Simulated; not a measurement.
# As2Te2I2, r2SCAN: a self-consistent calculation at fixed positions

Program: an electronic-structure code (development build), plane waves with its own PAW datasets. The cell is a known structure type with other elements put in, at an estimated volume, with no exact symmetry. It was generated, and needn't be a real material.

## Input

Lengths are in Å, energies in eV and positions fractional. Keys for the starting density, mixing and convergence are left out.

```yaml
crystal:
  lattice:
    - [7.68607853, 0.01192881, 0.01720435]
    - [0.43372807, 6.05877791, 4.00498674]
    - [-1.18889133, -1.03268048, 4.00026027]
  atoms:
    - { symbol: As, position: [0.720221, 0.504823, 0.629252] }
    - { symbol: As, position: [0.241179, 0.479222, 0.371449] }
    - { symbol: Te, position: [0.134944, 0.250233, 0.984924] }
    - { symbol: Te, position: [0.921084, 0.73466, 0.136288] }
    - { symbol: I, position: [0.649313, 0.222769, 0.219681] }
    - { symbol: I, position: [0.31159, 0.780805, 0.783208] }
kpoints:
  mp_grid: { grid: [3, 3, 5], shift: [0.5, 0.0, 0.0] }
magnetization:
  spin_polarized: false
scf:
  occupations: { method: fermi_dirac, width: 0.1174 }
  lower_state_search: "off"
hamiltonian:
  pseudopotentials: { kind: paw }
  xc: r2scan
basis:
  ecutwfc: 500
```

## Result

- Free energy: -38774.0022 eV per cell, -6462.3337 eV per atom (its zero depends on the PAW datasets)
- Energy extrapolated to zero smearing: -38773.9874 eV per cell
- Valence electrons: 96
- k-points at the start of the run: 23
- Spin: not polarised

Electrons near each atom are the smooth valence density's integral over a sphere (radii in Å: As 1.40, Te 1.40, I 1.40). The spheres may overlap, only waves up to 11 Å⁻¹ are summed, and the values aren't ionic charges.

| Atom | Electrons |
|---|---|
| As 1 | 13.45 |
| As 2 | 13.71 |
| Te 3 | 13.93 |
| Te 4 | 13.92 |
| I 5 | 15.01 |
| I 6 | 15.03 |

Long-wave Fourier components of the smooth valence density, as its integral over the cell times exp(-iG·r), in electrons:

| h k l | d, Å | Re | Im |
|---|---|---|---|
| 1 0 0 | 7.300 | 5.45 | -6.01 |
| 0 1 0 | 6.865 | -23.0 | -1.42 |
| 1 1 0 | 5.443 | 4.08 | 4.59 |
| 1 -1 0 | 4.652 | -7.44 | -6.31 |
| 0 1 1 | 4.003 | 0.48 | -1.96 |
| 1 0 -1 | 3.994 | 3.42 | 1.00 |
| 0 0 1 | 3.908 | 7.73 | -7.45 |
| 1 -1 -1 | 3.897 | 4.30 | 2.20 |
| 2 0 0 | 3.650 | -28.6 | -9.80 |
| 2 1 0 | 3.454 | -19.4 | 7.44 |
| 0 2 0 | 3.433 | -20.4 | 0.66 |
| 1 2 0 | 3.312 | 4.30 | 3.22 |
| 1 1 1 | 3.219 | 27.4 | 6.48 |
| 2 0 -1 | 3.204 | 22.1 | 6.71 |

This state isn't known to be the ground state.
